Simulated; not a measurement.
# Sn2Y2Au2, PBE with spin-orbit coupling: a self-consistent calculation at fixed positions

Program: an electronic-structure code (development build), plane waves with its own PAW datasets. The cell matches entry 1510305 of the Crystallography Open Database, at 1.047 times its volume per atom.

## Input

Lengths are in Å, energies in eV and positions fractional. Keys for the starting density, mixing and convergence are left out.

```yaml
crystal:
  lattice:
    - [2.353286, 4.07601, 0.0]
    - [-2.353286, 4.07601, 0.0]
    - [0.0, 0.0, 7.485637]
  atoms:
    - { symbol: Sn, position: [0.6667, 0.6666, 0.47249] }
    - { symbol: Sn, position: [0.3334, 0.3333, 0.97249] }
    - { symbol: "Y", position: [0.0, 0.0, 0.2498] }
    - { symbol: "Y", position: [0.0, 0.0, 0.7498] }
    - { symbol: Au, position: [0.6667, 0.6666, 0.07] }
    - { symbol: Au, position: [0.3334, 0.3333, 0.57] }
kpoints:
  mp_grid: { grid: [5, 5, 3], shift: [0.0, 0.0, 0.0] }
magnetization:
  noncollinear: true
  spin_orbit: true
scf:
  occupations: { method: methfessel_paxton, width: 0.02 }
hamiltonian:
  pseudopotentials: { kind: paw_fr }
  xc: pbe
basis:
  ecutwfc: 420
```

## Result

- Free energy: -46130.2442 eV per cell, -7688.3740 eV per atom (its zero depends on the PAW datasets)
- Energy extrapolated to zero smearing: -46130.2441 eV per cell
- Valence electrons: 88
- k-points at the start of the run: 24
- Spin: spinor wavefunctions, with every site's spin moment under 0.01 μB

Electrons near each atom are the smooth valence density's integral over a sphere (radii in Å: Sn 1.40, Y 1.40, Au 1.40). The spheres may overlap, only waves up to 11 Å⁻¹ are summed, and the values aren't ionic charges.

| Atom | Electrons |
|---|---|
| Sn 1 | 12.36 |
| Sn 2 | 12.36 |
| Y 3 | 8.83 |
| Y 4 | 8.83 |
| Au 5 | 17.92 |
| Au 6 | 17.92 |

Long-wave Fourier components of the smooth valence density, as its integral over the cell times exp(-iG·r), in electrons:

| h k l | d, Å | Re | Im |
|---|---|---|---|
| 0 1 0 | 4.076 | -10.7 | -0.01 |
| 1 0 0 | 4.076 | -10.7 | 0.01 |
| 1 1 0 | 4.076 | -10.7 | 0.00 |
| 0 0 2 | 3.743 | 22.7 | -14.8 |
| 0 1 1 | 3.580 | 12.7 | 5.05 |
| 0 1 -1 | 3.580 | -12.7 | 5.04 |
| 1 0 1 | 3.580 | 12.7 | 5.04 |
| 1 0 -1 | 3.580 | -12.7 | 5.05 |
| 1 1 1 | 3.580 | -12.7 | -5.04 |
| 1 1 -1 | 3.580 | 12.7 | -5.04 |
| 0 1 2 | 2.757 | -23.3 | 5.66 |
| 0 1 -2 | 2.757 | -23.3 | -5.67 |
| 1 0 2 | 2.757 | -23.3 | 5.67 |
| 1 0 -2 | 2.757 | -23.3 | -5.66 |

This state isn't known to be the ground state.
